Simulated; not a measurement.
# FeNi, PBE: a self-consistent calculation at fixed positions

Program: an electronic-structure code (development build), plane waves with its own PAW datasets. The cell is a known structure type with other elements put in, at an estimated volume. It was generated, and needn't be a real material.

## Input

Lengths are in Å, energies in eV and positions fractional. Keys for the starting density, mixing and convergence are left out.

```yaml
crystal:
  lattice:
    - [3.49097402, 1.74548701, 1.74548701]
    - [1.74548701, 3.49097402, 1.74548701]
    - [1.74548701, 1.74548701, 3.49097402]
  atoms:
    - { symbol: Fe, position: [0.0, 0.0, 0.0], spin: 2.26, spin_axis: [-0.93346, 0.35317, -0.06256] }
    - { symbol: Ni, position: [0.5, 0.5, 0.5], spin: 1.13, spin_axis: [-0.75319, -0.4991, 0.42849] }
kpoints:
  mp_grid: { grid: [8, 8, 8], shift: [0.0, 0.0, 0.0] }
magnetization:
  noncollinear: true
  spin_orbit: false
scf:
  occupations: { method: fermi_dirac, width: 0.0805 }
hamiltonian:
  pseudopotentials: { kind: paw }
  xc: pbe
basis:
  ecutwfc: 420
```

## Result

The moments were held by a constraint that the input above leaves out: spin_locking {"lock_directions": true}.

- Free energy: -10320.0667 eV per cell, -5160.0334 eV per atom (its zero depends on the PAW datasets)
- Energy extrapolated to zero smearing: -10320.0372 eV per cell
- Valence electrons: 34
- k-points at the start of the run: 65
- Spin: spinor wavefunctions
- Total spin moment of the cell: about (-2.7, 0.6, 0.1) μB

Electrons near each atom are the smooth valence density's integral over a sphere (radii in Å: Fe 1.40, Ni 1.38). The spheres may overlap, only waves up to 11 Å⁻¹ are summed, and the values aren't ionic charges. The spin moments are the program's own, under a smooth weight round each atom that overlaps its neighbours', so an atom can show some of a neighbour's spin and they needn't add up to the total.

| Atom | Electrons | Spin moment (x, y, z), μB |
|---|---|---|
| Fe 1 | 16.21 | -2.22, 0.84, -0.15 |
| Ni 2 | 18.19 | -0.48, -0.26, 0.24 |

Long-wave Fourier components of the smooth valence density, as its integral over the cell times exp(-iG·r), in electrons:

| h k l | d, Å | Re | Im |
|---|---|---|---|
| 1 1 1 | 4.031 | -2.14 | 0.00 |
| 0 1 0 | 2.105 | -2.12 | 0.00 |
| 0 0 1 | 2.105 | -2.12 | 0.00 |
| 1 0 0 | 2.105 | -2.12 | 0.00 |
| 2 2 2 | 2.015 | 18.9 | 0.00 |
| 0 1 1 | 2.015 | 18.9 | 0.00 |
| 1 0 1 | 2.015 | 18.9 | 0.00 |
| 1 1 0 | 2.015 | 18.9 | 0.00 |
| 1 1 2 | 1.746 | 16.4 | 0.00 |
| 1 2 1 | 1.746 | 16.4 | 0.00 |
| 2 1 1 | 1.746 | 16.4 | 0.00 |
| 1 2 2 | 1.602 | -1.90 | 0.00 |
| 2 1 2 | 1.602 | -1.90 | 0.00 |
| 2 2 1 | 1.602 | -1.90 | 0.00 |
